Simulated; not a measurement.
# Hf4Sn8, PBE: a self-consistent calculation at fixed positions

Program: an electronic-structure code (development build), plane waves with its own PAW datasets. The cell is a known structure type with other elements put in, at an estimated volume. It was generated, and needn't be a real material.

## Input

Lengths are in Å, energies in eV and positions fractional. Keys for the starting density, mixing and convergence are left out.

```yaml
crystal:
  lattice:
    - [0.0, 4.257162, 0.0]
    - [4.257162, 0.0, 0.0]
    - [2.128581, 2.128581, -15.608084]
  atoms:
    - { symbol: Hf, position: [0.4516, 0.2016, 0.5968] }
    - { symbol: Hf, position: [0.2016, 0.4516, 0.0968] }
    - { symbol: Hf, position: [0.5484, 0.7984, 0.4032] }
    - { symbol: Hf, position: [0.7984, 0.5484, 0.9032] }
    - { symbol: Sn, position: [0.2832, 0.0332, 0.9336] }
    - { symbol: Sn, position: [0.0332, 0.2832, 0.4336] }
    - { symbol: Sn, position: [0.7168, 0.9668, 0.0664] }
    - { symbol: Sn, position: [0.9668, 0.7168, 0.5664] }
    - { symbol: Sn, position: [0.625, 0.375, 0.25] }
    - { symbol: Sn, position: [0.375, 0.625, 0.75] }
    - { symbol: Sn, position: [0.875, 0.125, 0.75] }
    - { symbol: Sn, position: [0.125, 0.875, 0.25] }
kpoints:
  mp_grid: { grid: [4, 4, 2], shift: [0.0, 0.0, 0.0] }
magnetization:
  spin_polarized: false
scf:
  occupations: { method: methfessel_paxton, width: 0.1957 }
  lower_state_search: "off"
hamiltonian:
  pseudopotentials: { kind: paw }
  xc: pbe
basis:
  ecutwfc: 420
```

## Result

- Free energy: -111081.5728 eV per cell, -9256.7977 eV per atom (its zero depends on the PAW datasets)
- Energy extrapolated to zero smearing: -111081.5696 eV per cell
- Valence electrons: 216
- k-points at the start of the run: 14
- Spin: not polarised

Electrons near each atom are the smooth valence density's integral over a sphere (radii in Å: Hf 1.40, Sn 1.40). The spheres may overlap, only waves up to 11 Å⁻¹ are summed, and the values aren't ionic charges.

| Atom | Electrons |
|---|---|
| Hf 1 | 23.84 |
| Hf 2 | 23.84 |
| Hf 3 | 23.84 |
| Hf 4 | 23.84 |
| Sn 5 | 12.37 |
| Sn 6 | 12.37 |
| Sn 7 | 12.37 |
| Sn 8 | 12.37 |
| Sn 9 | 12.31 |
| Sn 10 | 12.31 |
| Sn 11 | 12.31 |
| Sn 12 | 12.31 |

Long-wave Fourier components of the smooth valence density, as the integral over the cell of the density times exp(-iG·r), in electrons:

| h k l | d, Å | Re | Im |
|---|---|---|---|
| 0 0 2 | 7.804 | 16.9 | 0.00 |
| 0 1 0 | 4.218 | -11.2 | 0.00 |
| 0 1 1 | 4.218 | -11.2 | 0.00 |
| 1 0 0 | 4.218 | -11.2 | 0.00 |
| 1 0 1 | 4.218 | 11.2 | 0.00 |
| 0 1 2 | 3.940 | -28.7 | 0.00 |
| 0 1 -1 | 3.940 | -28.7 | 0.00 |
| 1 0 2 | 3.940 | -28.7 | 0.00 |
| 1 0 -1 | 3.940 | 28.7 | 0.00 |
| 0 0 4 | 3.902 | -25.3 | 0.00 |
| 0 1 3 | 3.517 | 29.4 | 0.00 |
| 0 1 -2 | 3.517 | 29.4 | 0.00 |
| 1 0 3 | 3.517 | -29.4 | 0.00 |
| 1 0 -2 | 3.517 | 29.4 | 0.00 |

This state isn't known to be the ground state.
